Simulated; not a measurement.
# O2Na5CNi, r2SCAN: a self-consistent calculation at fixed positions

Program: an electronic-structure code (development build), plane waves with its own PAW datasets. The cell is a known structure type with other elements put in, at an estimated volume. It was generated, and needn't be a real material.

## Input

Lengths are in Å, energies in eV and positions fractional. Keys for the starting density, mixing and convergence are left out.

```yaml
crystal:
  lattice:
    - [4.453258, 0.0, 0.0]
    - [0.0, 4.453258, 0.0]
    - [0.0, 0.0, 7.912831]
  atoms:
    - { symbol: O, position: [0.0, 0.0, 0.2191] }
    - { symbol: O, position: [0.0, 0.0, 0.7809] }
    - { symbol: Na, position: [0.0, 0.5, 0.2575] }
    - { symbol: Na, position: [0.5, 0.0, 0.2575] }
    - { symbol: Na, position: [0.0, 0.5, 0.7425] }
    - { symbol: Na, position: [0.5, 0.0, 0.7425] }
    - { symbol: C, position: [0.5, 0.5, 0.5] }
    - { symbol: Na, position: [0.0, 0.0, 0.5] }
    - { symbol: Ni, position: [0.0, 0.0, 0.0] }
kpoints:
  mp_grid: { grid: [4, 4, 3], shift: [0.0, 0.0, 0.0] }
magnetization:
  spin_polarized: false
scf:
  occupations: { method: fermi_dirac }
  lower_state_search: "off"
hamiltonian:
  pseudopotentials: { kind: paw }
  xc: r2scan
basis:
  ecutwfc: 500
```

## Result

- Free energy: -14674.4066 eV per cell, -1630.4896 eV per atom (its zero depends on the PAW datasets)
- Energy extrapolated to zero smearing: -14674.2580 eV per cell
- Valence electrons: 79
- k-points at the start of the run: 12
- Spin: not polarised

Electrons near each atom are the smooth valence density's integral over a sphere (radii in Å: O 0.95, Na 1.40, C 1.06, Ni 1.38). The spheres may overlap, only waves up to 11 Å⁻¹ are summed, and the values aren't ionic charges.

| Atom | Electrons |
|---|---|
| O 1 | 5.74 |
| O 2 | 5.74 |
| Na 3 | 8.43 |
| Na 4 | 8.43 |
| Na 5 | 8.43 |
| Na 6 | 8.43 |
| C 7 | 3.17 |
| Na 8 | 8.44 |
| Ni 9 | 18.50 |

Long-wave Fourier components of the smooth valence density, as its integral over the cell times exp(-iG·r), in electrons:

| h k l | d, Å | Re | Im |
|---|---|---|---|
| 0 0 1 | 7.913 | 5.52 | 0.00 |
| 0 1 0 | 4.453 | 30.9 | 0.00 |
| 1 0 0 | 4.453 | 30.9 | 0.00 |
| 0 0 2 | 3.956 | -13.4 | 0.00 |
| 0 1 1 | 3.881 | 12.8 | 0.00 |
| 0 1 -1 | 3.881 | 12.8 | 0.00 |
| 1 0 1 | 3.881 | 12.8 | 0.00 |
| 1 0 -1 | 3.881 | 12.8 | 0.00 |
| 1 1 0 | 3.149 | 5.25 | 0.00 |
| 1 -1 0 | 3.149 | 5.25 | 0.00 |
| 0 1 2 | 2.958 | 9.45 | 0.00 |
| 0 1 -2 | 2.958 | 9.45 | 0.00 |
| 1 0 2 | 2.958 | 9.45 | 0.00 |
| 1 0 -2 | 2.958 | 9.45 | 0.00 |

This state isn't known to be the ground state.
